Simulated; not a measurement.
# Os2Rh4, a composed functional: a self-consistent calculation at fixed positions

Program: an electronic-structure code (development build), plane waves with its own PAW datasets. The cell is a known structure type with other elements put in, at an estimated volume. It was generated, and needn't be a real material.

## Input

Lengths are in Å, energies in eV and positions fractional. Keys for the starting density, mixing and convergence are left out.

```yaml
crystal:
  lattice:
    - [0.0, 3.380009, 3.380009]
    - [3.380009, 0.0, 3.380009]
    - [3.380009, 3.380009, 0.0]
  atoms:
    - { symbol: Os, position: [0.0, 0.0, 0.0] }
    - { symbol: Os, position: [0.25, 0.25, 0.25] }
    - { symbol: Rh, position: [0.625, 0.625, 0.625] }
    - { symbol: Rh, position: [0.125, 0.625, 0.625] }
    - { symbol: Rh, position: [0.625, 0.625, 0.125] }
    - { symbol: Rh, position: [0.625, 0.125, 0.625] }
kpoints:
  mp_grid: { grid: [5, 5, 5], shift: [0.0, 0.0, 0.0] }
magnetization:
  spin_polarized: false
scf:
  occupations: { method: gaussian, width: 0.081 }
  lower_state_search: "off"
hamiltonian:
  pseudopotentials: { kind: paw }
  xc: { exchange: { b88: 0.4, rpbe: 0.6 }, correlation: pbe }
basis:
  ecutwfc: 420
```

## Result

- Free energy: -48467.2828 eV per cell, -8077.8805 eV per atom (its zero depends on the PAW datasets)
- Energy extrapolated to zero smearing: -48467.2611 eV per cell
- Valence electrons: 100
- k-points at the start of the run: 10
- Spin: not polarised

Electrons near each atom are the smooth valence density's integral over a sphere (radii in Å: Os 1.40, Rh 1.40). The spheres may overlap, only waves up to 11 Å⁻¹ are summed, and the values aren't ionic charges.

| Atom | Electrons |
|---|---|
| Os 1 | 14.79 |
| Os 2 | 14.79 |
| Rh 3 | 17.21 |
| Rh 4 | 17.21 |
| Rh 5 | 17.21 |
| Rh 6 | 17.21 |

Long-wave Fourier components of the smooth valence density, as its integral over the cell times exp(-iG·r), in electrons:

| h k l | d, Å | Re | Im |
|---|---|---|---|
| 0 1 0 | 3.903 | -6.79 | 6.79 |
| 1 0 0 | 3.903 | -6.79 | 6.79 |
| 1 1 1 | 3.903 | -6.79 | -6.79 |
| 0 0 1 | 3.903 | -6.79 | 6.79 |
| 1 2 1 | 2.390 | 13.6 | 0.00 |
| 2 1 1 | 2.390 | 13.6 | 0.00 |
| 0 1 -1 | 2.390 | 13.6 | 0.00 |
| 1 0 -1 | 2.390 | 13.6 | 0.00 |
| 1 1 2 | 2.390 | 13.6 | 0.00 |
| 1 -1 0 | 2.390 | 13.6 | 0.00 |
| 0 1 2 | 2.038 | 14.9 | 14.9 |
| 0 2 1 | 2.038 | 14.9 | 14.9 |
| 1 0 2 | 2.038 | 14.9 | 14.9 |
| 1 1 -1 | 2.038 | 14.9 | -14.9 |

This state isn't known to be the ground state.
